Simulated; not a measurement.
# Sn2Ca6H4, PBE: a self-consistent calculation at fixed positions

Program: an electronic-structure code (development build), plane waves with its own PAW datasets. The cell matches entry 4323536 of the Crystallography Open Database, at 1.039 times its volume per atom.

## Input

Lengths are in Å, energies in eV and positions fractional. Keys for the starting density, mixing and convergence are left out.

```yaml
crystal:
  lattice:
    - [4.49028, 5.758964, 0.0]
    - [4.49028, -5.758964, 0.0]
    - [0.0, 0.0, -5.287449]
  atoms:
    - { symbol: Sn, position: [0.69299, 0.30701, 0.75] }
    - { symbol: Sn, position: [0.30701, 0.69299, 0.25] }
    - { symbol: Ca, position: [0.1105, 0.8895, 0.75] }
    - { symbol: Ca, position: [0.8895, 0.1105, 0.25] }
    - { symbol: Ca, position: [0.59063, 0.81357, 0.75] }
    - { symbol: Ca, position: [0.40937, 0.18643, 0.25] }
    - { symbol: Ca, position: [0.81357, 0.59063, 0.25] }
    - { symbol: Ca, position: [0.18643, 0.40937, 0.75] }
    - { symbol: H, position: [0.149, 0.149, 0.0] }
    - { symbol: H, position: [0.851, 0.851, 0.5] }
    - { symbol: H, position: [0.851, 0.851, 0.0] }
    - { symbol: H, position: [0.149, 0.149, 0.5] }
kpoints:
  mp_grid: { grid: [3, 3, 4], shift: [0.0, 0.0, 0.5] }
magnetization:
  spin_polarized: false
scf:
  occupations: { method: fermi_dirac }
  lower_state_search: "off"
hamiltonian:
  pseudopotentials: { kind: paw }
  xc: pbe
basis:
  ecutwfc: 420
```

## Result

- Free energy: -23020.7085 eV per cell, -1918.3924 eV per atom (its zero depends on the PAW datasets)
- Energy extrapolated to zero smearing: -23020.7036 eV per cell
- Valence electrons: 92
- k-points at the start of the run: 8
- Spin: not polarised

Electrons near each atom are the smooth valence density's integral over a sphere (radii in Å: Sn 1.40, Ca 1.40, H 0.66). The spheres may overlap, only waves up to 11 Å⁻¹ are summed, and the values aren't ionic charges.

| Atom | Electrons |
|---|---|
| Sn 1 | 12.26 |
| Sn 2 | 12.26 |
| Ca 3 | 8.44 |
| Ca 4 | 8.44 |
| Ca 5 | 8.40 |
| Ca 6 | 8.40 |
| Ca 7 | 8.40 |
| Ca 8 | 8.40 |
| H 9 | 0.68 |
| H 10 | 0.68 |
| H 11 | 0.68 |
| H 12 | 0.68 |

Long-wave Fourier components of the smooth valence density, as its integral over the cell times exp(-iG·r), in electrons:

| h k l | d, Å | Re | Im |
|---|---|---|---|
| 0 1 0 | 7.082 | -1.05 | 0.00 |
| 1 0 0 | 7.082 | -1.05 | 0.00 |
| 1 -1 0 | 5.759 | -5.72 | 0.00 |
| 1 1 0 | 4.490 | 11.2 | 0.00 |
| 0 1 1 | 4.237 | 5.25 | 0.00 |
| 0 1 -1 | 4.237 | -5.25 | 0.00 |
| 1 0 1 | 4.237 | -5.25 | 0.00 |
| 1 0 -1 | 4.237 | 5.25 | 0.00 |
| 1 -1 1 | 3.895 | -0.19 | 0.00 |
| 1 -1 -1 | 3.895 | 0.19 | 0.00 |
| 0 2 0 | 3.541 | -16.4 | 0.00 |
| 2 0 0 | 3.541 | -16.4 | 0.00 |
| 1 -2 0 | 3.530 | 16.1 | 0.00 |
| 2 -1 0 | 3.530 | 16.1 | 0.00 |

This state isn't known to be the ground state.
